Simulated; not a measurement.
# SbNi2Li3P5Bi, a composed functional: a self-consistent calculation at fixed positions

Program: an electronic-structure code (development build), plane waves with its own PAW datasets. The cell is a crystal's, with a point defect. It was generated, and needn't be a real material.

## Input

Lengths are in Å, energies in eV and positions fractional. Keys for the starting density, mixing and convergence are left out.

```yaml
crystal:
  lattice:
    - [3.123266, 5.314927, 0.073986]
    - [2.895496, -5.183291, -0.050758]
    - [1.996858, -0.0234, -5.803548]
  atoms:
    - { symbol: Sb, position: [0.011135, 0.020891, 0.02471] }
    - { symbol: Ni, position: [0.299186, 0.644576, 0.958203] }
    - { symbol: Ni, position: [0.635509, 0.333698, 0.989298] }
    - { symbol: Li, position: [0.167524, 0.851173, 0.50573] }
    - { symbol: Li, position: [0.846253, 0.177631, 0.520523] }
    - { symbol: Li, position: [0.461337, 0.475342, 0.47878] }
    - { symbol: P, position: [0.773671, 0.759258, 0.788082] }
    - { symbol: P, position: [0.230425, 0.258041, 0.208475] }
    - { symbol: P, position: [0.433721, 0.113507, 0.741257] }
    - { symbol: Bi, position: [0.899479, 0.584922, 0.22756] }
    - { symbol: P, position: [0.529115, 0.886465, 0.262222] }
    - { symbol: P, position: [0.079775, 0.396828, 0.758282] }
kpoints:
  mp_grid: { grid: [4, 4, 3], shift: [0.5, 0.5, 0.5] }
magnetization:
  spin_polarized: false
scf:
  occupations: { method: methfessel_paxton, width: 0.0409 }
  lower_state_search: "off"
hamiltonian:
  pseudopotentials: { kind: paw }
  xc: { exchange: { b88: 0.59, rpbe: 0.41 }, correlation: lyp }
basis:
  ecutwfc: 420
```

## Result

- Free energy: -35011.0373 eV per cell, -2917.5864 eV per atom (its zero depends on the PAW datasets)
- Energy extrapolated to zero smearing: -35011.0372 eV per cell
- Valence electrons: 100
- k-points at the start of the run: 24
- Spin: not polarised

Electrons near each atom are the smooth valence density's integral over a sphere (radii in Å: Sb 1.40, Ni 1.38, Li 1.40, P 1.39, Bi 1.40). The spheres may overlap, only waves up to 11 Å⁻¹ are summed, and the values aren't ionic charges.

| Atom | Electrons |
|---|---|
| Sb 1 | 14.10 |
| Ni 2 | 17.90 |
| Ni 3 | 17.95 |
| Li 4 | 3.06 |
| Li 5 | 3.09 |
| Li 6 | 3.17 |
| P 7 | 4.62 |
| P 8 | 5.15 |
| P 9 | 4.57 |
| Bi 10 | 13.33 |
| P 11 | 4.40 |
| P 12 | 4.82 |

Long-wave Fourier components of the smooth valence density, as its integral over the cell times exp(-iG·r), in electrons:

| h k l | d, Å | Re | Im |
|---|---|---|---|
| 0 0 1 | 5.810 | 40.8 | -4.78 |
| 1 -1 0 | 5.244 | -4.74 | -8.82 |
| 1 0 0 | 5.109 | 3.42 | -0.42 |
| 0 1 0 | 4.905 | -13.4 | 0.34 |
| 1 0 1 | 4.508 | 4.52 | -10.8 |
| 0 1 1 | 4.430 | -4.90 | 0.83 |
| 1 -1 -1 | 3.939 | 6.78 | -1.51 |
| 1 -1 1 | 3.849 | -10.4 | -4.07 |
| 1 0 -1 | 3.397 | -8.44 | 5.91 |
| 0 1 -1 | 3.307 | -9.91 | -3.85 |
| 2 -1 0 | 3.046 | 33.3 | 2.76 |
| 1 1 1 | 2.961 | 22.9 | 13.9 |
| 1 -2 0 | 2.917 | 28.4 | 9.09 |
| 0 0 2 | 2.905 | 23.2 | 3.80 |

This state isn't known to be the ground state.
